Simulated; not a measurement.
# Ta2Cu2Ir4, PBE: a self-consistent calculation at fixed positions

Program: an electronic-structure code (development build), plane waves with its own PAW datasets. The cell is disordered. It was generated, and needn't be a real material.

## Input

Lengths are in Å, energies in eV and positions fractional. Keys for the starting density, mixing and convergence are left out.

```yaml
crystal:
  lattice:
    - [4.562037, -0.400927, -0.525286]
    - [0.242638, 5.087632, -0.235998]
    - [-0.260014, -1.038488, 5.416273]
  atoms:
    - { symbol: Ta, position: [0.161822, 0.195549, 0.728964] }
    - { symbol: Ta, position: [0.576418, 0.33575, 0.447404] }
    - { symbol: Cu, position: [0.069876, 0.681235, 0.497129] }
    - { symbol: Cu, position: [0.672262, 0.181104, 0.986933] }
    - { symbol: Ir, position: [0.05512, 0.999478, 0.233448] }
    - { symbol: Ir, position: [0.352089, 0.775362, 0.915894] }
    - { symbol: Ir, position: [0.607844, 0.868991, 0.575826] }
    - { symbol: Ir, position: [0.842392, 0.597813, 0.898696] }
kpoints:
  mp_grid: { grid: [4, 4, 4], shift: [0.5, 0.5, 0.0] }
magnetization:
  spin_polarized: false
scf:
  occupations: { method: fermi_dirac, width: 0.0223 }
  lower_state_search: "off"
hamiltonian:
  pseudopotentials: { kind: paw }
  xc: pbe
basis:
  ecutwfc: 420
```

## Result

- Free energy: -80853.3580 eV per cell, -10106.6698 eV per atom (its zero depends on the PAW datasets)
- Energy extrapolated to zero smearing: -80853.3533 eV per cell
- Valence electrons: 132
- k-points at the start of the run: 32
- Spin: not polarised

Electrons near each atom are the smooth valence density's integral over a sphere (radii in Å: Ta 1.40, Cu 1.40, Ir 1.40). The spheres may overlap, only waves up to 11 Å⁻¹ are summed, and the values aren't ionic charges.

| Atom | Electrons |
|---|---|
| Ta 1 | 11.37 |
| Ta 2 | 11.25 |
| Cu 3 | 19.13 |
| Cu 4 | 19.29 |
| Ir 5 | 16.23 |
| Ir 6 | 16.47 |
| Ir 7 | 16.36 |
| Ir 8 | 16.44 |

Long-wave Fourier components of the smooth valence density, as its integral over the cell times exp(-iG·r), in electrons:

| h k l | d, Å | Re | Im |
|---|---|---|---|
| 0 0 1 | 5.301 | 1.41 | 15.8 |
| 0 1 0 | 4.943 | 12.4 | 14.0 |
| 1 0 0 | 4.552 | 5.43 | 8.29 |
| 0 1 -1 | 4.153 | 12.2 | -4.21 |
| 1 0 -1 | 3.752 | -5.26 | 20.2 |
| 1 -1 0 | 3.473 | -19.2 | -15.5 |
| 0 1 1 | 3.244 | -1.68 | -21.0 |
| 1 1 0 | 3.237 | 7.76 | 8.40 |
| 1 0 1 | 3.216 | -9.42 | 2.22 |
| 1 1 -1 | 3.167 | 3.51 | 7.69 |
| 1 -1 1 | 2.978 | -18.0 | -7.22 |
| 1 -1 -1 | 2.837 | -2.53 | 9.78 |
| 0 0 2 | 2.651 | 29.4 | 11.5 |
| 0 1 -2 | 2.615 | -6.45 | 23.9 |

This state isn't known to be the ground state.
